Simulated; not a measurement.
# SrCuO2, a composed functional: a self-consistent calculation at fixed positions

Program: an electronic-structure code (development build), plane waves with its own PAW datasets. The cell is a known structure type with other elements put in, then strained and with its atoms displaced. It was generated, and needn't be a real material.

## Input

Lengths are in Å, energies in eV and positions fractional. Keys for the starting density, mixing and convergence are left out.

```yaml
crystal:
  lattice:
    - [3.996989, -0.024761, 0.033865]
    - [-0.024761, 3.927709, -0.003171]
    - [0.027904, -0.002613, 3.275213]
  atoms:
    - { symbol: Sr, position: [0.494255, 0.499531, 0.510514], spin: 0.0 }
    - { symbol: Cu, position: [0.006292, 0.000506, 0.005224], spin: 1.0 }
    - { symbol: O, position: [0.006144, 0.508382, 0.988759], spin: 0.0 }
    - { symbol: O, position: [0.486814, 0.001319, 0.99241], spin: 0.0 }
kpoints:
  mp_grid: { grid: [5, 5, 6], shift: [0, 0, 0] }
magnetization:
  spin_polarized: true
scf:
  occupations: { method: fermi_dirac }
hamiltonian:
  pseudopotentials: { kind: paw }
  xc: { preset: r2scan0, exx: 0.298 }
basis:
  ecutwfc: 500
```

## Result

- Free energy: -11322.1226 eV per cell, -2830.5307 eV per atom (its zero depends on the PAW datasets)
- Energy extrapolated to zero smearing: -11322.1226 eV per cell
- Valence electrons: 41
- k-points at the start of the run: 76
- Spin: collinear
- Total spin moment of the cell: about 1.0 μB

Electrons near each atom are the smooth valence density's integral over a sphere (radii in Å: Sr 1.40, Cu 1.40, O 0.95). The spheres may overlap, only waves up to 11 Å⁻¹ are summed, and the values aren't ionic charges. The spin moments are the program's own, from other spheres that don't overlap.

| Atom | Electrons | Spin moment, μB |
|---|---|---|
| Sr 1 | 8.16 | -0.01 |
| Cu 2 | 18.85 | 0.78 |
| O 3 | 5.77 | 0.11 |
| O 4 | 5.77 | 0.12 |

Long-wave Fourier components of the smooth valence density, as its integral over the cell times exp(-iG·r), in electrons:

| h k l | d, Å | Re | Im |
|---|---|---|---|
| 1 0 0 | 3.996 | 9.68 | -1.50 |
| 0 1 0 | 3.928 | 9.69 | 0.17 |
| 0 0 1 | 3.275 | 19.5 | 0.42 |
| 1 -1 0 | 2.819 | 9.48 | -0.85 |
| 1 1 0 | 2.784 | 9.43 | -0.36 |
| 1 0 1 | 2.554 | 17.1 | -1.47 |
| 0 1 -1 | 2.517 | 16.9 | 0.91 |
| 0 1 1 | 2.513 | 16.9 | -0.62 |
| 1 0 -1 | 2.512 | 16.8 | -0.29 |
| 1 -1 1 | 2.150 | 2.59 | -1.49 |
| 1 1 1 | 2.132 | 2.62 | -1.17 |
| 1 -1 -1 | 2.123 | 2.68 | -0.25 |
| 1 1 -1 | 2.110 | 2.75 | 0.06 |
| 2 0 0 | 1.998 | 19.7 | -0.47 |

This state isn't known to be the ground state.
